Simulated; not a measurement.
# C4Ce2Ni2, r2SCAN +U: a self-consistent calculation at fixed positions

Program: an electronic-structure code (development build), plane waves with its own PAW datasets. The cell is a known structure type with other elements put in, then strained and with its atoms displaced. It was generated, and needn't be a real material.

## Input

Lengths are in Å, energies in eV and positions fractional. Keys for the starting density, mixing and convergence are left out.

```yaml
crystal:
  lattice:
    - [3.809256, -0.000543, 0.064526]
    - [1.905701, -7.663375, 0.028111]
    - [-0.063937, -0.002082, -3.83515]
  atoms:
    - { symbol: C, position: [0.457446, 0.088237, 0.760265] }
    - { symbol: C, position: [0.524707, 0.923392, 0.244911] }
    - { symbol: Ce, position: [0.103187, 0.787081, 0.768911] }
    - { symbol: Ce, position: [0.907633, 0.211277, 0.247777] }
    - { symbol: C, position: [0.74351, 0.505247, 0.778594] }
    - { symbol: C, position: [0.264542, 0.497108, 0.238577] }
    - { symbol: Ni, position: [0.31556, 0.360615, 0.736207] }
    - { symbol: Ni, position: [0.682481, 0.625903, 0.241502] }
kpoints:
  mp_grid: { grid: [5, 3, 5], shift: [0.5, 0.5, 0.0] }
magnetization:
  spin_polarized: false
scf:
  occupations: { method: fermi_dirac }
hamiltonian:
  pseudopotentials: { kind: paw }
  xc: r2scan
  hubbard:
    projectors: all-electron-ortho-atomic
    sites: [{ species: Ce, l: f, u_eff: 4.51 }]
basis:
  ecutwfc: 500
```

## Result

- Free energy: -25868.6868 eV per cell, -3233.5859 eV per atom (its zero depends on the PAW datasets)
- Energy extrapolated to zero smearing: -25868.5706 eV per cell
- Valence electrons: 76
- k-points at the start of the run: 38
- Spin: not polarised

Electrons near each atom are the smooth valence density's integral over a sphere (radii in Å: C 1.06, Ce 1.40, Ni 1.38). The spheres may overlap, only waves up to 11 Å⁻¹ are summed, and the values aren't ionic charges.

| Atom | Electrons |
|---|---|
| C 1 | 3.38 |
| C 2 | 3.36 |
| Ce 3 | 9.19 |
| Ce 4 | 9.19 |
| C 5 | 3.51 |
| C 6 | 3.50 |
| Ni 7 | 17.98 |
| Ni 8 | 18.03 |

Eigenvalues of the Hubbard occupation matrices (for one spin):

- Ce 3 4f: 0.01 0.01 0.02 0.02 0.02 0.03 0.32
- Ce 4 4f: 0.01 0.01 0.02 0.02 0.03 0.04 0.28

Long-wave Fourier components of the smooth valence density, as its integral over the cell times exp(-iG·r), in electrons:

| h k l | d, Å | Re | Im |
|---|---|---|---|
| 0 1 0 | 7.663 | -19.2 | -1.14 |
| 0 0 1 | 3.833 | 1.36 | -0.13 |
| 0 2 0 | 3.832 | -5.50 | -0.66 |
| 1 1 0 | 3.696 | -7.94 | -0.96 |
| 1 0 0 | 3.695 | -7.97 | -0.72 |
| 0 1 1 | 3.430 | 13.2 | 2.85 |
| 0 1 -1 | 3.427 | -13.2 | 1.26 |
| 1 2 0 | 3.053 | 18.5 | 2.55 |
| 1 -1 0 | 3.053 | 19.6 | -1.15 |
| 0 2 1 | 2.712 | -24.7 | -4.22 |
| 0 2 -1 | 2.708 | 25.4 | 0.78 |
| 1 0 -1 | 2.705 | -24.2 | 1.46 |
| 1 1 -1 | 2.705 | 25.9 | -0.45 |
| 1 1 1 | 2.619 | -24.3 | -2.75 |

This state isn't known to be the ground state.
